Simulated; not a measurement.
# SbO, a composed functional: a self-consistent calculation at fixed positions

Program: an electronic-structure code (development build), plane waves with its own PAW datasets. The system is an isolated atom, molecule or cluster in a periodic box.

## Input

Lengths are in Å, energies in eV and positions fractional. Keys for the starting density, mixing and convergence are left out.

```yaml
crystal:
  lattice:
    - [9.999418, 0.0, 0.0]
    - [0.0, 9.614856, 0.0]
    - [0.0, 0.0, 11.281928]
  atoms:
    - { symbol: Sb, position: [0.605286, 0.459146, 0.863286] }
    - { symbol: O, position: [0.689363, 0.363225, 0.062153] }
kpoints:
  mp_grid: { grid: [1, 1, 1], shift: [0.0, 0.0, 0.0] }
magnetization:
  spin_polarized: false
scf:
  occupations: { method: fermi_dirac }
  lower_state_search: "off"
hamiltonian:
  pseudopotentials: { kind: paw }
  xc: { exchange: { rpbe: 0.31, b88: 0.69 }, correlation: lyp }
basis:
  ecutwfc: 420
```

## Result

- Free energy: -7061.5134 eV per cell, -3530.7567 eV per atom (its zero depends on the PAW datasets)
- Energy extrapolated to zero smearing: -7061.4007 eV per cell
- Valence electrons: 21
- k-points at the start of the run: 1
- Spin: not polarised

Electrons near each atom are the smooth valence density's integral over a sphere (radii in Å: Sb 1.40, O 0.95). The spheres may overlap, only waves up to 11 Å⁻¹ are summed, and the values aren't ionic charges.

| Atom | Electrons |
|---|---|
| Sb 1 | 12.67 |
| O 2 | 5.18 |

Long-wave Fourier components of the smooth valence density, as its integral over the cell times exp(-iG·r), in electrons:

| h k l | d, Å | Re | Im |
|---|---|---|---|
| 0 0 1 | 11.282 | 14.9 | 8.19 |
| 1 0 0 | 9.999 | -13.1 | 14.2 |
| 0 1 0 | 9.615 | -17.3 | -8.14 |
| 1 0 1 | 7.483 | -12.9 | 3.41 |
| 1 0 -1 | 7.483 | -4.83 | 17.4 |
| 0 1 1 | 7.318 | -11.1 | -14.5 |
| 0 1 -1 | 7.318 | -12.7 | 1.77 |
| 1 1 0 | 6.931 | 17.5 | -7.02 |
| 1 -1 0 | 6.931 | 5.16 | -15.6 |
| 1 1 1 | 5.905 | 15.5 | 1.68 |
| 1 1 -1 | 5.905 | 9.50 | -11.5 |
| 1 -1 1 | 5.905 | 8.06 | -4.47 |
| 1 -1 -1 | 5.905 | -3.06 | -17.9 |
| 0 0 2 | 5.641 | 2.25 | 8.17 |

This state isn't known to be the ground state.
